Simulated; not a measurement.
# GaMn3N, BLYP: a self-consistent calculation at fixed positions

Program: an electronic-structure code (development build), plane waves with its own PAW datasets. The cell is a known structure type with other elements put in, then strained and with its atoms displaced. It was generated, and needn't be a real material.

## Input

Lengths are in Å, energies in eV and positions fractional. Keys for the starting density, mixing and convergence are left out.

```yaml
crystal:
  lattice:
    - [3.847466, -0.014083, -0.014263]
    - [-0.014083, 3.826452, -0.003357]
    - [-0.014263, -0.003357, 3.843237]
  atoms:
    - { symbol: Ga, position: [0.030367, 0.998766, 0.979934] }
    - { symbol: Mn, position: [0.039173, 0.503643, 0.495062] }
    - { symbol: Mn, position: [0.539426, 0.976797, 0.451439] }
    - { symbol: Mn, position: [0.470191, 0.491359, 0.01951] }
    - { symbol: "N", position: [0.467277, 0.509342, 0.46512] }
kpoints:
  mp_grid: { grid: [5, 5, 5], shift: [0.0, 0.0, 0.5] }
magnetization:
  spin_polarized: false
scf:
  occupations: { method: fermi_dirac }
  lower_state_search: "off"
hamiltonian:
  pseudopotentials: { kind: paw }
  xc: blyp
basis:
  ecutwfc: 420
```

## Result

- Free energy: -15896.3027 eV per cell, -3179.2605 eV per atom (its zero depends on the PAW datasets)
- Energy extrapolated to zero smearing: -15896.1852 eV per cell
- Valence electrons: 63
- k-points at the start of the run: 63
- Spin: not polarised

Electrons near each atom are the smooth valence density's integral over a sphere (radii in Å: Ga 1.40, Mn 1.40, N 1.02). The spheres may overlap, only waves up to 11 Å⁻¹ are summed, and the values aren't ionic charges.

| Atom | Electrons |
|---|---|
| Ga 1 | 12.32 |
| Mn 2 | 15.59 |
| Mn 3 | 15.26 |
| Mn 4 | 15.48 |
| N 5 | 5.54 |

Long-wave Fourier components of the smooth valence density, as the integral over the cell of the density times exp(-iG·r), in electrons:

| h k l | d, Å | Re | Im |
|---|---|---|---|
| 1 0 0 | 3.847 | -5.38 | -4.98 |
| 0 0 1 | 3.843 | -4.99 | -4.99 |
| 0 1 0 | 3.826 | -5.57 | 1.68 |
| 1 0 -1 | 2.729 | 0.81 | -8.26 |
| 1 -1 0 | 2.723 | 2.50 | 6.46 |
| 0 1 -1 | 2.714 | 1.95 | -2.61 |
| 0 1 1 | 2.709 | 2.75 | -1.89 |
| 1 0 1 | 2.709 | 1.80 | 2.80 |
| 1 1 0 | 2.703 | 1.78 | 4.88 |
| 1 -1 -1 | 2.226 | 27.1 | -7.85 |
| 1 1 -1 | 2.218 | 27.9 | -4.88 |
| 1 -1 1 | 2.218 | 30.0 | -3.98 |
| 1 1 1 | 2.204 | 29.4 | -0.63 |
| 2 0 0 | 1.924 | 27.4 | -5.92 |

This state isn't known to be the ground state. Spin polarisation was switched off, and a magnetic state may lie much lower.
